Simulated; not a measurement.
# Re2Ti2Ru4Hf4, r2SCAN +U: a self-consistent calculation at fixed positions

Program: an electronic-structure code (development build), plane waves with its own PAW datasets. The cell is a stack of two films. It was generated, and needn't be a real material.

## Input

Lengths are in Å, energies in eV and positions fractional. Keys for the starting density, mixing and convergence are left out.

```yaml
crystal:
  lattice:
    - [3.254371, 0.018624, -0.011705]
    - [0.018624, 3.135361, -0.027995]
    - [-0.074327, -0.177774, 19.950953]
  atoms:
    - { symbol: Re, position: [0.506658, 0.05666, 0.109655] }
    - { symbol: Re, position: [0.499746, 0.024462, 0.25613] }
    - { symbol: Ti, position: [0.986015, 0.545723, 0.035597] }
    - { symbol: Ti, position: [0.010031, 0.5399, 0.187927] }
    - { symbol: Ru, position: [0.014017, 0.771289, 0.352196] }
    - { symbol: Ru, position: [0.027615, 0.810268, 0.520943] }
    - { symbol: Ru, position: [0.038005, 0.798515, 0.683423] }
    - { symbol: Ru, position: [0.029584, 0.802984, 0.848196] }
    - { symbol: Hf, position: [0.547457, 0.2941, 0.43247] }
    - { symbol: Hf, position: [0.527091, 0.280621, 0.600189] }
    - { symbol: Hf, position: [0.554651, 0.288474, 0.768853] }
    - { symbol: Hf, position: [0.547548, 0.276198, 0.933605] }
kpoints:
  mp_grid: { grid: [6, 6, 1], shift: [0.5, 0.5, 0.5] }
magnetization:
  spin_polarized: false
scf:
  occupations: { method: fermi_dirac, width: 0.013 }
  lower_state_search: "off"
hamiltonian:
  pseudopotentials: { kind: paw }
  xc: r2scan
  hubbard:
    projectors: all-electron-ortho-atomic
    sites:
      - { species: Re, l: d, u_eff: 1.7 }
      - { species: Ru, l: d, u_eff: 3.24 }
      - { species: Ti, l: d, u_eff: 6.22 }
basis:
  ecutwfc: 500
```

## Result

- Free energy: -113242.5448 eV per cell, -9436.8787 eV per atom (its zero depends on the PAW datasets)
- Energy extrapolated to zero smearing: -113242.5430 eV per cell
- Valence electrons: 222
- k-points at the start of the run: 18
- Spin: not polarised

Electrons near each atom are the smooth valence density's integral over a sphere (radii in Å: Re 1.40, Ti 1.40, Ru 1.40, Hf 1.40). The spheres may overlap, only waves up to 11 Å⁻¹ are summed, and the values aren't ionic charges.

| Atom | Electrons |
|---|---|
| Re 1 | 13.83 |
| Re 2 | 13.71 |
| Ti 3 | 11.04 |
| Ti 4 | 11.21 |
| Ru 5 | 15.27 |
| Ru 6 | 15.37 |
| Ru 7 | 15.35 |
| Ru 8 | 15.39 |
| Hf 9 | 24.04 |
| Hf 10 | 24.11 |
| Hf 11 | 24.09 |
| Hf 12 | 24.10 |

Eigenvalues of the Hubbard occupation matrices (for one spin):

- Re 1 5d: 0.52 0.54 0.67 0.72 0.73
- Re 2 5d: 0.49 0.56 0.58 0.68 0.73
- Ti 3 3d: 0.12 0.13 0.14 0.36 0.58
- Ti 4 3d: 0.13 0.15 0.28 0.35 0.43
- Ru 5 4d: 0.59 0.62 0.81 0.84 0.88
- Ru 6 4d: 0.58 0.61 0.85 0.86 0.86
- Ru 7 4d: 0.58 0.61 0.85 0.86 0.86
- Ru 8 4d: 0.59 0.60 0.84 0.85 0.86

Long-wave Fourier components of the smooth valence density, as its integral over the cell times exp(-iG·r), in electrons:

| h k l | d, Å | Re | Im |
|---|---|---|---|
| 0 0 1 | 19.948 | -13.2 | 19.5 |
| 0 0 2 | 9.974 | 2.53 | 7.26 |
| 0 0 3 | 6.649 | -6.56 | -0.81 |
| 0 0 4 | 4.987 | -7.74 | 7.81 |
| 0 0 5 | 3.990 | 13.8 | 6.58 |
| 0 0 6 | 3.325 | -32.9 | 14.5 |
| 1 0 0 | 3.254 | -31.7 | 13.4 |
| 1 0 -1 | 3.215 | 6.29 | 12.2 |
| 1 0 1 | 3.208 | -2.95 | -9.84 |
| 0 1 0 | 3.135 | -1.73 | -31.5 |
| 0 1 -1 | 3.105 | -20.3 | 4.35 |
| 1 0 -2 | 3.100 | -0.89 | 7.92 |
| 0 1 1 | 3.088 | 13.2 | -7.38 |
| 1 0 2 | 3.087 | -12.1 | -0.29 |

This state isn't known to be the ground state.
